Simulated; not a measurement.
# PrCo2Si2, a composed functional: a self-consistent calculation at fixed positions

Program: an electronic-structure code (development build), plane waves with its own PAW datasets. The cell is a known structure type with other elements put in, at an estimated volume. It was generated, and needn't be a real material.

## Input

Lengths are in Å, energies in eV and positions fractional. Keys for the starting density, mixing and convergence are left out.

```yaml
crystal:
  lattice:
    - [0.0, 3.936002, 0.0]
    - [3.936002, 0.0, 0.0]
    - [1.968001, 1.968001, -4.962987]
  atoms:
    - { symbol: Pr, position: [0.0, 0.0, 0.0] }
    - { symbol: Co, position: [0.75, 0.25, 0.5] }
    - { symbol: Co, position: [0.25, 0.75, 0.5] }
    - { symbol: Si, position: [0.378, 0.378, 0.244] }
    - { symbol: Si, position: [0.622, 0.622, 0.756] }
kpoints:
  mp_grid: { grid: [5, 5, 4], shift: [0.5, 0.5, 0.5] }
magnetization:
  spin_polarized: false
scf:
  occupations: { method: fermi_dirac }
  lower_state_search: "off"
hamiltonian:
  pseudopotentials: { kind: paw }
  xc: { exchange: { rpw86: 0.65, b88: 0.35 }, correlation: vwn5 }
basis:
  ecutwfc: 420
```

## Result

- Free energy: -18720.3555 eV per cell, -3744.0711 eV per atom (its zero depends on the PAW datasets)
- Energy extrapolated to zero smearing: -18720.1661 eV per cell
- Valence electrons: 55
- k-points at the start of the run: 30
- Spin: not polarised

Electrons near each atom are the smooth valence density's integral over a sphere (radii in Å: Pr 1.40, Co 1.39, Si 1.40). The spheres may overlap, only waves up to 11 Å⁻¹ are summed, and the values aren't ionic charges.

| Atom | Electrons |
|---|---|
| Pr 1 | 10.55 |
| Co 2 | 16.95 |
| Co 3 | 16.95 |
| Si 4 | 3.81 |
| Si 5 | 3.81 |

Long-wave Fourier components of the smooth valence density, as its integral over the cell times exp(-iG·r), in electrons:

| h k l | d, Å | Re | Im |
|---|---|---|---|
| 0 0 1 | 4.963 | -20.8 | 0.00 |
| 0 1 0 | 3.659 | 4.63 | 0.00 |
| 0 1 1 | 3.659 | 4.63 | 0.00 |
| 1 0 0 | 3.659 | 4.63 | 0.00 |
| 1 0 1 | 3.659 | 4.63 | 0.00 |
| 1 1 1 | 2.783 | -17.6 | 0.00 |
| 1 -1 0 | 2.783 | -17.6 | 0.00 |
| 0 1 2 | 2.533 | 5.07 | 0.00 |
| 0 1 -1 | 2.533 | 5.07 | 0.00 |
| 1 0 2 | 2.533 | 5.07 | 0.00 |
| 1 0 -1 | 2.533 | 5.07 | 0.00 |
| 0 0 2 | 2.482 | 25.4 | 0.00 |
| 1 1 0 | 2.428 | 26.2 | 0.00 |
| 1 1 2 | 2.428 | 26.2 | 0.00 |

This state isn't known to be the ground state.
